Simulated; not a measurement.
# HfF6Rb2, PBE: a self-consistent calculation at fixed positions

Program: an electronic-structure code (development build), plane waves with its own PAW datasets. The cell is a slab in vacuum. It was generated, and needn't be a real material.

## Input

Lengths are in Å, energies in eV and positions fractional. Keys for the starting density, mixing and convergence are left out.

```yaml
crystal:
  lattice:
    - [6.044421, 0.0, 0.0]
    - [-0.114163, -4.927707, 0.0]
    - [0.0, 0.0, 15.411334]
  atoms:
    - { symbol: Hf, position: [0.759759, 0.993638, 0.159563] }
    - { symbol: F, position: [0.003385, 0.210301, 0.106466] }
    - { symbol: F, position: [0.738104, 0.174852, 0.280386] }
    - { symbol: F, position: [0.498026, 0.170359, 0.10912] }
    - { symbol: F, position: [0.506578, 0.765944, 0.239365] }
    - { symbol: F, position: [0.986961, 0.678795, 0.243962] }
    - { symbol: F, position: [0.714096, 0.799732, 0.058208] }
    - { symbol: Rb, position: [0.27466, 0.685975, 0.054685] }
    - { symbol: Rb, position: [0.206204, 0.250385, 0.278341] }
kpoints:
  mp_grid: { grid: [3, 4, 1], shift: [0.0, 0.5, 0.0] }
magnetization:
  spin_polarized: false
scf:
  occupations: { method: fermi_dirac }
  lower_state_search: "off"
hamiltonian:
  pseudopotentials: { kind: paw }
  xc: pbe
basis:
  ecutwfc: 420
```

## Result

- Free energy: -27117.5918 eV per cell, -3013.0658 eV per atom (its zero depends on the PAW datasets)
- Energy extrapolated to zero smearing: -27117.5918 eV per cell
- Valence electrons: 86
- k-points at the start of the run: 6
- Spin: not polarised

Electrons near each atom are the smooth valence density's integral over a sphere (radii in Å: Hf 1.40, F 0.96, Rb 1.40). The spheres may overlap, only waves up to 11 Å⁻¹ are summed, and the values aren't ionic charges.

| Atom | Electrons |
|---|---|
| Hf 1 | 24.43 |
| F 2 | 6.74 |
| F 3 | 6.69 |
| F 4 | 6.74 |
| F 5 | 6.66 |
| F 6 | 6.64 |
| F 7 | 6.81 |
| Rb 8 | 7.44 |
| Rb 9 | 7.46 |

Long-wave Fourier components of the smooth valence density, as its integral over the cell times exp(-iG·r), in electrons:

| h k l | d, Å | Re | Im |
|---|---|---|---|
| 0 0 1 | 15.411 | 36.9 | -65.0 |
| 0 0 2 | 7.706 | -23.5 | -40.6 |
| 1 0 0 | 6.043 | 0.14 | 22.9 |
| 1 0 1 | 5.626 | 17.5 | 9.94 |
| 1 0 -1 | 5.626 | -21.6 | 12.9 |
| 0 0 3 | 5.137 | -16.1 | -1.79 |
| 0 1 0 | 4.928 | 26.5 | 1.18 |
| 1 0 2 | 4.755 | 15.6 | -8.88 |
| 1 0 -2 | 4.755 | -22.3 | -11.4 |
| 0 1 1 | 4.694 | 11.9 | -16.3 |
| 0 1 -1 | 4.694 | 16.0 | 26.5 |
| 0 1 2 | 4.151 | -6.29 | -17.2 |
| 0 1 -2 | 4.151 | -10.5 | 25.8 |
| 1 0 3 | 3.914 | 0.86 | -16.3 |

This state isn't known to be the ground state.
